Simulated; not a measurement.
# Co6Br8, a composed functional: a self-consistent calculation at fixed positions

Program: an electronic-structure code (development build), plane waves with its own PAW datasets. The cell is a known structure type with other elements put in, then strained and with its atoms displaced. It was generated, and needn't be a real material.

## Input

Lengths are in Å, energies in eV and positions fractional. Keys for the starting density, mixing and convergence are left out.

```yaml
crystal:
  lattice:
    - [0.111044, 5.633548, 5.859197]
    - [5.660681, 0.200044, 5.770197]
    - [5.733725, 5.617592, 0.127]
  atoms:
    - { symbol: Co, position: [0.120345, 0.110766, 0.133014] }
    - { symbol: Co, position: [0.899112, 0.910121, 0.849289] }
    - { symbol: Co, position: [0.551517, 0.473344, 0.464781] }
    - { symbol: Co, position: [0.943764, 0.508931, 0.540763] }
    - { symbol: Co, position: [0.507006, 0.414629, 0.041828] }
    - { symbol: Co, position: [0.525917, 0.033989, 0.487401] }
    - { symbol: Br, position: [0.287781, 0.2467, 0.299662] }
    - { symbol: Br, position: [0.250425, 0.73839, 0.730626] }
    - { symbol: Br, position: [0.265344, 0.280245, 0.678598] }
    - { symbol: Br, position: [0.766102, 0.260607, 0.705335] }
    - { symbol: Br, position: [0.702205, 0.296472, 0.242382] }
    - { symbol: Br, position: [0.748971, 0.709513, 0.747366] }
    - { symbol: Br, position: [0.278503, 0.723549, 0.219002] }
    - { symbol: Br, position: [0.733814, 0.77506, 0.267883] }
kpoints:
  mp_grid: { grid: [3, 3, 3], shift: [0.5, 0.5, 0.0] }
magnetization:
  spin_polarized: false
scf:
  occupations: { method: fermi_dirac, width: 0.0369 }
  lower_state_search: "off"
hamiltonian:
  pseudopotentials: { kind: paw }
  xc: { exchange: r2scan, correlation: pbe }
basis:
  ecutwfc: 500
```

## Result

- Free energy: -53116.9199 eV per cell, -3794.0657 eV per atom (its zero depends on the PAW datasets)
- Energy extrapolated to zero smearing: -53116.8526 eV per cell
- Valence electrons: 158
- k-points at the start of the run: 14
- Spin: not polarised

Electrons near each atom are the smooth valence density's integral over a sphere (radii in Å: Co 1.39, Br 1.40). The spheres may overlap, only waves up to 11 Å⁻¹ are summed, and the values aren't ionic charges.

| Atom | Electrons |
|---|---|
| Co 1 | 15.89 |
| Co 2 | 16.37 |
| Co 3 | 16.17 |
| Co 4 | 16.25 |
| Co 5 | 16.33 |
| Co 6 | 16.25 |
| Br 7 | 6.23 |
| Br 8 | 6.13 |
| Br 9 | 6.12 |
| Br 10 | 6.26 |
| Br 11 | 6.29 |
| Br 12 | 6.16 |
| Br 13 | 6.10 |
| Br 14 | 6.06 |

Long-wave Fourier components of the smooth valence density, as its integral over the cell times exp(-iG·r), in electrons:

| h k l | d, Å | Re | Im |
|---|---|---|---|
| 1 1 1 | 6.679 | 17.7 | -0.69 |
| 1 0 0 | 6.503 | -12.0 | 12.0 |
| 0 0 1 | 6.483 | -17.2 | -4.03 |
| 0 1 0 | 6.367 | -8.83 | -14.4 |
| 1 1 0 | 5.748 | 7.73 | 6.23 |
| 0 1 1 | 5.639 | 0.19 | 2.42 |
| 1 0 1 | 5.520 | 0.39 | 6.28 |
| 2 1 1 | 4.060 | -28.8 | 9.62 |
| 1 2 1 | 4.037 | -25.8 | -6.43 |
| 1 0 -1 | 4.014 | 28.1 | -27.4 |
| 1 1 2 | 4.011 | -29.7 | 4.38 |
| 0 1 -1 | 3.908 | 31.9 | -2.29 |
| 1 -1 0 | 3.882 | 25.5 | -21.6 |
| 2 2 1 | 3.501 | -55.4 | 19.3 |

This state isn't known to be the ground state.
